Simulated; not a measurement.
# CH3, a composed functional: a self-consistent calculation at fixed positions

Program: an electronic-structure code (development build), plane waves with its own PAW datasets. The system is an isolated atom, molecule or cluster in a periodic box.

## Input

Lengths are in Å, energies in eV and positions fractional. Keys for the starting density, mixing and convergence are left out.

```yaml
crystal:
  lattice:
    - [10.536708, 0.0, 0.0]
    - [0.0, 9.763092, 0.0]
    - [0.0, 0.0, 10.571278]
  atoms:
    - { symbol: C, position: [0.506387753, 0.462638322, 0.506856448], spin: 1.0 }
    - { symbol: H, position: [0.418959764, 0.49029245, 0.466471609] }
    - { symbol: H, position: [0.541444225, 0.537361678, 0.575681387] }
    - { symbol: H, position: [0.581040236, 0.466411439, 0.424318613] }
kpoints:
  mp_grid: { grid: [1, 1, 1], shift: [0.0, 0.0, 0.0] }
magnetization:
  spin_polarized: true
scf:
  occupations: { method: gaussian, width: 0.0135 }
hamiltonian:
  pseudopotentials: { kind: paw }
  xc:
    exchange: { pbe: { weight: 1.0, kappa: 0.479, mu: 0.1923 } }
    correlation: pbe
basis:
  ecutwfc: 420
```

## Result

- Free energy: -293.4117 eV per cell, -73.3529 eV per atom (its zero depends on the PAW datasets)
- Energy extrapolated to zero smearing: -293.4117 eV per cell
- Valence electrons: 7
- k-points at the start of the run: 1
- Spin: collinear
- Total spin moment of the cell: about 1.0 μB

Electrons near each atom are the smooth valence density's integral over a sphere (radii in Å: C 1.06, H 0.66). The spheres may overlap, only waves up to 11 Å⁻¹ are summed, and the values aren't ionic charges. The spin moments are the program's own, from other spheres that don't overlap.

| Atom | Electrons | Spin moment, μB |
|---|---|---|
| C 1 | 4.13 | 0.16 |
| H 2 | 0.91 | 0.00 |
| H 3 | 0.86 | 0.00 |
| H 4 | 0.77 | 0.00 |

Long-wave Fourier components of the smooth valence density, as its integral over the cell times exp(-iG·r), in electrons:

| h k l | d, Å | Re | Im |
|---|---|---|---|
| 0 0 1 | 10.571 | -6.48 | -0.01 |
| 1 0 0 | 10.537 | -6.44 | 0.40 |
| 0 1 0 | 9.763 | -6.48 | -0.98 |
| 1 0 1 | 7.463 | 5.98 | -0.36 |
| 1 0 -1 | 7.463 | 5.97 | -0.28 |
| 0 1 1 | 7.172 | 5.87 | 0.95 |
| 0 1 -1 | 7.172 | 6.15 | 0.91 |
| 1 1 0 | 7.161 | 6.03 | 0.55 |
| 1 -1 0 | 7.161 | 5.92 | -1.27 |
| 1 1 1 | 5.929 | -5.47 | -0.59 |
| 1 1 -1 | 5.929 | -5.71 | -0.55 |
| 1 -1 1 | 5.929 | -5.62 | 1.23 |
| 1 -1 -1 | 5.929 | -5.37 | 1.07 |
| 0 0 2 | 5.286 | 5.15 | 0.03 |

This state isn't known to be the ground state.
